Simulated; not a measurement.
# Cl2O8Cu4As2, PBE: a self-consistent calculation at fixed positions

Program: an electronic-structure code (development build), plane waves with its own PAW datasets. The cell is strained, with displaced atoms. It was generated, and needn't be a real material.

## Input

Lengths are in Å, energies in eV and positions fractional. Keys for the starting density, mixing and convergence are left out.

```yaml
crystal:
  lattice:
    - [6.993342, -0.017481, 0.042823]
    - [-0.016749, 6.643789, 0.043698]
    - [-0.067283, 0.032928, 4.935952]
  atoms:
    - { symbol: Cl, position: [0.242413, 0.251726, 0.846813] }
    - { symbol: Cl, position: [0.750844, 0.748827, 0.166004] }
    - { symbol: O, position: [0.200899, 0.540096, 0.308872] }
    - { symbol: O, position: [0.801507, 0.046895, 0.690922] }
    - { symbol: O, position: [0.806762, 0.456389, 0.686972] }
    - { symbol: O, position: [0.187719, 0.959621, 0.307261] }
    - { symbol: Cu, position: [0.004751, 0.995348, 0.996891] }
    - { symbol: Cu, position: [0.001184, 0.505082, 0.995399] }
    - { symbol: O, position: [0.447064, 0.747112, 0.669134] }
    - { symbol: O, position: [0.547362, 0.247063, 0.334745] }
    - { symbol: O, position: [0.063697, 0.753283, 0.761122] }
    - { symbol: O, position: [0.937608, 0.250475, 0.249586] }
    - { symbol: Cu, position: [0.274755, 0.251098, 0.360409] }
    - { symbol: Cu, position: [0.727047, 0.753681, 0.65553] }
    - { symbol: As, position: [0.240661, 0.747506, 0.509059] }
    - { symbol: As, position: [0.753664, 0.246755, 0.495462] }
kpoints:
  mp_grid: { grid: [3, 3, 4], shift: [0.5, 0.5, 0.0] }
magnetization:
  spin_polarized: false
scf:
  occupations: { method: fermi_dirac }
  lower_state_search: "off"
hamiltonian:
  pseudopotentials: { kind: paw }
  xc: pbe
basis:
  ecutwfc: 420
```

## Result

- Free energy: -42903.3951 eV per cell, -2681.4622 eV per atom (its zero depends on the PAW datasets)
- Energy extrapolated to zero smearing: -42903.1708 eV per cell
- Valence electrons: 168
- k-points at the start of the run: 19
- Spin: not polarised

Electrons near each atom are the smooth valence density's integral over a sphere (radii in Å: Cl 1.28, O 0.95, Cu 1.40, As 1.40). The spheres may overlap, only waves up to 11 Å⁻¹ are summed, and the values aren't ionic charges.

| Atom | Electrons |
|---|---|
| Cl 1 | 6.25 |
| Cl 2 | 6.24 |
| O 3 | 5.73 |
| O 4 | 5.80 |
| O 5 | 5.73 |
| O 6 | 5.72 |
| Cu 7 | 18.54 |
| Cu 8 | 18.49 |
| O 9 | 5.79 |
| O 10 | 5.79 |
| O 11 | 5.71 |
| O 12 | 5.67 |
| Cu 13 | 18.65 |
| Cu 14 | 18.55 |
| As 15 | 16.37 |
| As 16 | 16.61 |

Long-wave Fourier components of the smooth valence density, as its integral over the cell times exp(-iG·r), in electrons:

| h k l | d, Å | Re | Im |
|---|---|---|---|
| 1 0 0 | 6.993 | 39.0 | -0.78 |
| 0 1 0 | 6.643 | 0.30 | 0.73 |
| 0 0 1 | 4.936 | -18.2 | 1.91 |
| 1 -1 0 | 4.828 | 6.73 | -0.60 |
| 1 1 0 | 4.805 | -6.19 | 2.12 |
| 1 0 -1 | 4.047 | 64.3 | -0.79 |
| 1 0 1 | 4.019 | 9.16 | 0.85 |
| 0 1 1 | 3.987 | -32.6 | 2.73 |
| 0 1 -1 | 3.937 | 32.4 | 2.38 |
| 2 0 0 | 3.497 | -28.4 | -1.80 |
| 1 -1 -1 | 3.477 | 15.3 | -0.98 |
| 1 1 1 | 3.451 | -6.15 | -1.04 |
| 1 1 -1 | 3.435 | -14.8 | -0.18 |
| 1 -1 1 | 3.426 | 5.72 | -1.81 |

This state isn't known to be the ground state.
